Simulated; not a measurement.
# ReO10YSr2TlCl, r2SCAN: a self-consistent calculation at fixed positions

Program: an electronic-structure code (development build), plane waves with its own PAW datasets. The cell is a stack of two films. It was generated, and needn't be a real material.

## Input

Lengths are in Å, energies in eV and positions fractional. Keys for the starting density, mixing and convergence are left out.

```yaml
crystal:
  lattice:
    - [5.423641, -0.020737, 0.022361]
    - [2.693862, 4.682399, -0.001787]
    - [0.0393, -0.026317, 9.620945]
  atoms:
    - { symbol: Re, position: [0.708093, 0.712188, 0.193837] }
    - { symbol: O, position: [0.050109, 0.54361, 0.325674] }
    - { symbol: O, position: [0.880081, 0.87427, 0.061565] }
    - { symbol: O, position: [0.382361, 0.871214, 0.063912] }
    - { symbol: O, position: [0.54851, 0.541129, 0.324883] }
    - { symbol: O, position: [0.548586, 0.038442, 0.319824] }
    - { symbol: O, position: [0.881251, 0.375697, 0.064551] }
    - { symbol: "Y", position: [0.380689, 0.371123, 0.449067] }
    - { symbol: Sr, position: [0.044744, 0.044064, 0.324553] }
    - { symbol: Sr, position: [0.380605, 0.373039, 0.065783] }
    - { symbol: Tl, position: [0.209913, 0.288147, 0.81937] }
    - { symbol: Cl, position: [0.87145, 0.960823, 0.608027] }
    - { symbol: O, position: [0.706199, 0.300284, 0.66263] }
    - { symbol: O, position: [0.540308, 0.622436, 0.866244] }
    - { symbol: O, position: [0.205919, 0.798012, 0.664089] }
    - { symbol: O, position: [0.706408, 0.788835, 0.662491] }
kpoints:
  mp_grid: { grid: [4, 4, 2], shift: [0.5, 0.5, 0.0] }
magnetization:
  spin_polarized: false
scf:
  occupations: { method: fermi_dirac }
  lower_state_search: "off"
hamiltonian:
  pseudopotentials: { kind: paw }
  xc: r2scan
basis:
  ecutwfc: 500
```

## Result

- Free energy: -40071.9846 eV per cell, -2504.4990 eV per atom (its zero depends on the PAW datasets)
- Energy extrapolated to zero smearing: -40071.8985 eV per cell
- Valence electrons: 126
- k-points at the start of the run: 16
- Spin: not polarised

Electrons near each atom are the smooth valence density's integral over a sphere (radii in Å: Re 1.40, O 0.95, Y 1.40, Sr 1.40, Tl 1.40, Cl 1.28). The spheres may overlap, only waves up to 11 Å⁻¹ are summed, and the values aren't ionic charges.

| Atom | Electrons |
|---|---|
| Re 1 | 14.08 |
| O 2 | 5.81 |
| O 3 | 5.56 |
| O 4 | 5.54 |
| O 5 | 5.82 |
| O 6 | 5.84 |
| O 7 | 5.57 |
| Y 8 | 9.60 |
| Sr 9 | 8.04 |
| Sr 10 | 8.08 |
| Tl 11 | 11.15 |
| Cl 12 | 7.37 |
| O 13 | 5.59 |
| O 14 | 5.30 |
| O 15 | 5.57 |
| O 16 | 5.56 |

Long-wave Fourier components of the smooth valence density, as its integral over the cell times exp(-iG·r), in electrons:

| h k l | d, Å | Re | Im |
|---|---|---|---|
| 0 0 1 | 9.621 | 3.08 | -16.1 |
| 0 0 2 | 4.810 | -13.5 | -6.90 |
| 1 0 0 | 4.711 | -9.16 | 5.16 |
| 0 1 0 | 4.693 | -7.91 | 4.97 |
| 1 1 0 | 4.680 | -7.56 | 2.16 |
| 1 0 1 | 4.248 | 6.76 | 2.28 |
| 0 1 -1 | 4.227 | -12.2 | 0.72 |
| 1 1 1 | 4.216 | -11.3 | -5.61 |
| 1 0 -1 | 4.215 | -9.51 | -3.29 |
| 0 1 1 | 4.209 | 2.88 | 5.34 |
| 1 1 -1 | 4.202 | -9.18 | -20.6 |
| 1 0 2 | 3.382 | 17.7 | -11.1 |
| 0 1 -2 | 3.368 | -15.6 | 2.58 |
| 1 1 2 | 3.362 | 9.72 | 6.00 |

This state isn't known to be the ground state.
